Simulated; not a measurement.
# S3SeLa2K2, PBE: a self-consistent calculation at fixed positions

Program: an electronic-structure code (development build), plane waves with its own PAW datasets. The cell is a crystal's, with a point defect. It was generated, and needn't be a real material.

## Input

Lengths are in Å, energies in eV and positions fractional. Keys for the starting density, mixing and convergence are left out.

```yaml
crystal:
  lattice:
    - [6.609415, 3.823677, 0.006257]
    - [-2.198985, 3.816482, 0.005409]
    - [-2.200335, 1.282085, 7.55655]
  atoms:
    - { symbol: S, position: [0.109746, 0.659834, 0.699271] }
    - { symbol: S, position: [0.616292, 0.178314, 0.756182] }
    - { symbol: Se, position: [0.413799, 0.850689, 0.293487] }
    - { symbol: S, position: [0.822234, 0.42331, 0.302819] }
    - { symbol: La, position: [0.261477, 0.29254, 0.438551] }
    - { symbol: La, position: [0.70238, 0.719656, 0.525312] }
    - { symbol: K, position: [0.967514, 0.120637, 0.949957] }
    - { symbol: K, position: [0.505268, 0.509605, 0.998925] }
kpoints:
  mp_grid: { grid: [3, 4, 3], shift: [0.5, 0.0, 0.5] }
magnetization:
  spin_polarized: false
scf:
  occupations: { method: fermi_dirac }
hamiltonian:
  pseudopotentials: { kind: paw }
  xc: pbe
total_charge: -2
basis:
  ecutwfc: 420
```

## Result

- Free energy: -23748.5683 eV per cell, -2968.5710 eV per atom (its zero depends on the PAW datasets)
- Energy extrapolated to zero smearing: -23748.4711 eV per cell
- Valence electrons: 76
- k-points at the start of the run: 19
- Spin: not polarised

Electrons near each atom are the smooth valence density's integral over a sphere (radii in Å: S 1.32, Se 1.40, La 1.40, K 1.40). The spheres may overlap, only waves up to 11 Å⁻¹ are summed, and the values aren't ionic charges.

| Atom | Electrons |
|---|---|
| S 1 | 5.29 |
| S 2 | 5.41 |
| Se 3 | 15.38 |
| S 4 | 5.34 |
| La 5 | 8.31 |
| La 6 | 8.42 |
| K 7 | 7.90 |
| K 8 | 7.91 |

Long-wave Fourier components of the smooth valence density, as its integral over the cell times exp(-iG·r), in electrons:

| h k l | d, Å | Re | Im |
|---|---|---|---|
| 0 0 1 | 7.555 | -9.29 | -8.49 |
| 1 0 0 | 7.532 | -13.9 | -1.23 |
| 1 0 -1 | 5.835 | 11.5 | -8.68 |
| 1 0 1 | 4.943 | -3.99 | 14.4 |
| 0 1 1 | 4.231 | 7.45 | -10.2 |
| 0 1 0 | 4.226 | -1.10 | 4.55 |
| 0 0 2 | 3.777 | -0.23 | 12.6 |
| 2 0 0 | 3.766 | 6.05 | 6.23 |
| 1 1 0 | 3.763 | 1.43 | -13.3 |
| 1 -1 -1 | 3.760 | -0.01 | -3.98 |
| 1 0 -2 | 3.624 | 0.74 | 7.39 |
| 1 1 1 | 3.622 | 0.13 | 6.01 |
| 2 0 -1 | 3.616 | -1.00 | 0.55 |
| 1 -1 0 | 3.612 | -1.17 | 6.72 |

This state isn't known to be the ground state.
